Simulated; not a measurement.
# Mg2Mo2, r2SCAN: a self-consistent calculation at fixed positions

Program: an electronic-structure code (development build), plane waves with its own PAW datasets. The cell is a crystal's, with a point defect. It was generated, and needn't be a real material.

## Input

Lengths are in Å, energies in eV and positions fractional. Keys for the starting density, mixing and convergence are left out.

```yaml
crystal:
  lattice:
    - [4.782825, -0.01193, -0.00343]
    - [-0.014428, 5.775288, -0.003642]
    - [0.025357, -0.003238, 5.018072]
  atoms:
    - { symbol: Mg, position: [0.960788, 0.154068, 0.260655] }
    - { symbol: Mo, position: [0.017949, 0.79804, 0.783604] }
    - { symbol: Mg, position: [0.515276, 0.672331, 0.266897] }
    - { symbol: Mo, position: [0.515383, 0.329846, 0.74163] }
kpoints:
  mp_grid: { grid: [4, 3, 4], shift: [0.5, 0.5, 0.5] }
magnetization:
  spin_polarized: false
scf:
  occupations: { method: fermi_dirac, width: 0.0129 }
  lower_state_search: "off"
hamiltonian:
  pseudopotentials: { kind: paw }
  xc: r2scan
basis:
  ecutwfc: 500
```

## Result

- Free energy: -13777.2337 eV per cell, -3444.3084 eV per atom (its zero depends on the PAW datasets)
- Energy extrapolated to zero smearing: -13777.2302 eV per cell
- Valence electrons: 48
- k-points at the start of the run: 24
- Spin: not polarised

Electrons near each atom are the smooth valence density's integral over a sphere (radii in Å: Mg 1.40, Mo 1.40). The spheres may overlap, only waves up to 11 Å⁻¹ are summed, and the values aren't ionic charges.

| Atom | Electrons |
|---|---|
| Mg 1 | 8.62 |
| Mo 2 | 11.96 |
| Mg 3 | 8.63 |
| Mo 4 | 11.97 |

Long-wave Fourier components of the smooth valence density, as its integral over the cell times exp(-iG·r), in electrons:

| h k l | d, Å | Re | Im |
|---|---|---|---|
| 0 1 0 | 5.775 | -1.32 | 1.46 |
| 0 0 1 | 5.018 | 0.27 | 4.98 |
| 1 0 0 | 4.783 | -0.24 | 2.71 |
| 0 1 -1 | 3.790 | 1.08 | 4.57 |
| 0 1 1 | 3.786 | 0.83 | -0.55 |
| 1 -1 0 | 3.693 | 12.3 | -3.76 |
| 1 1 0 | 3.675 | 17.6 | 3.70 |
| 1 0 1 | 3.470 | 5.22 | -0.47 |
| 1 0 -1 | 3.455 | -0.06 | -0.44 |
| 1 -1 1 | 2.980 | 25.9 | -4.17 |
| 1 -1 -1 | 2.968 | -26.7 | -0.28 |
| 1 1 1 | 2.968 | -24.0 | 1.36 |
| 1 1 -1 | 2.961 | 23.5 | 2.86 |
| 0 2 0 | 2.888 | -16.1 | -1.91 |

This state isn't known to be the ground state.
